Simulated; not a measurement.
# Yb4Cu4Ir2, PBE: a self-consistent calculation at fixed positions

Program: an electronic-structure code (development build), plane waves with its own PAW datasets. The cell is a known structure type with other elements put in, at an estimated volume. It was generated, and needn't be a real material.

## Input

Lengths are in Å, energies in eV and positions fractional. Keys for the starting density, mixing and convergence are left out.

```yaml
crystal:
  lattice:
    - [0.0, 4.153445, 0.0]
    - [5.044943, -2.076723, 0.0]
    - [-0.594803, 2.076723, -8.871241]
  atoms:
    - { symbol: Yb, position: [0.189, 0.26226, 0.88426] }
    - { symbol: Yb, position: [0.811, 0.73774, 0.11574] }
    - { symbol: Cu, position: [0.35428, 0.26256, 0.554] }
    - { symbol: Cu, position: [0.64572, 0.73744, 0.446] }
    - { symbol: Cu, position: [0.4773, 0.8403, 0.8857] }
    - { symbol: Cu, position: [0.5227, 0.1597, 0.1143] }
    - { symbol: Ir, position: [0.27258, 0.88199, 0.33683] }
    - { symbol: Ir, position: [0.72742, 0.11801, 0.66317] }
    - { symbol: Yb, position: [0.00833, 0.68697, 0.67031] }
    - { symbol: Yb, position: [0.99167, 0.31303, 0.32969] }
kpoints:
  mp_grid: { grid: [5, 4, 2], shift: [0.0, 0.0, 0.0] }
magnetization:
  spin_polarized: false
scf:
  occupations: { method: fermi_dirac }
  lower_state_search: "off"
hamiltonian:
  pseudopotentials: { kind: paw }
  xc: pbe
basis:
  ecutwfc: 420
```

## Result

- Free energy: -105553.9341 eV per cell, -10555.3934 eV per atom (its zero depends on the PAW datasets)
- Energy extrapolated to zero smearing: -105553.6625 eV per cell
- Valence electrons: 206
- k-points at the start of the run: 22
- Spin: not polarised

Electrons near each atom are the smooth valence density's integral over a sphere (radii in Å: Yb 1.40, Cu 1.40, Ir 1.40). The spheres may overlap, only waves up to 11 Å⁻¹ are summed, and the values aren't ionic charges.

| Atom | Electrons |
|---|---|
| Yb 1 | 22.11 |
| Yb 2 | 22.11 |
| Cu 3 | 18.85 |
| Cu 4 | 18.85 |
| Cu 5 | 18.67 |
| Cu 6 | 18.67 |
| Ir 7 | 16.12 |
| Ir 8 | 16.12 |
| Yb 9 | 22.13 |
| Yb 10 | 22.13 |

Long-wave Fourier components of the smooth valence density, as its integral over the cell times exp(-iG·r), in electrons:

| h k l | d, Å | Re | Im |
|---|---|---|---|
| 0 0 1 | 8.871 | -11.4 | 0.00 |
| 0 1 0 | 5.034 | 17.4 | 0.00 |
| 0 1 -1 | 4.509 | 8.71 | 0.00 |
| 0 0 2 | 4.436 | 1.43 | 0.00 |
| 0 1 1 | 4.257 | 12.9 | 0.00 |
| 1 0 0 | 3.773 | -3.62 | 0.00 |
| 1 -1 1 | 3.773 | -3.63 | 0.00 |
| 1 0 1 | 3.733 | 4.33 | 0.00 |
| 1 -1 0 | 3.733 | 4.33 | 0.00 |
| 0 1 -2 | 3.444 | -4.39 | 0.00 |
| 1 -1 2 | 3.259 | -25.8 | 0.00 |
| 1 0 -1 | 3.259 | -25.8 | 0.00 |
| 0 1 2 | 3.223 | 3.58 | 0.00 |
| 1 0 2 | 3.183 | 4.04 | 0.00 |

This state isn't known to be the ground state.
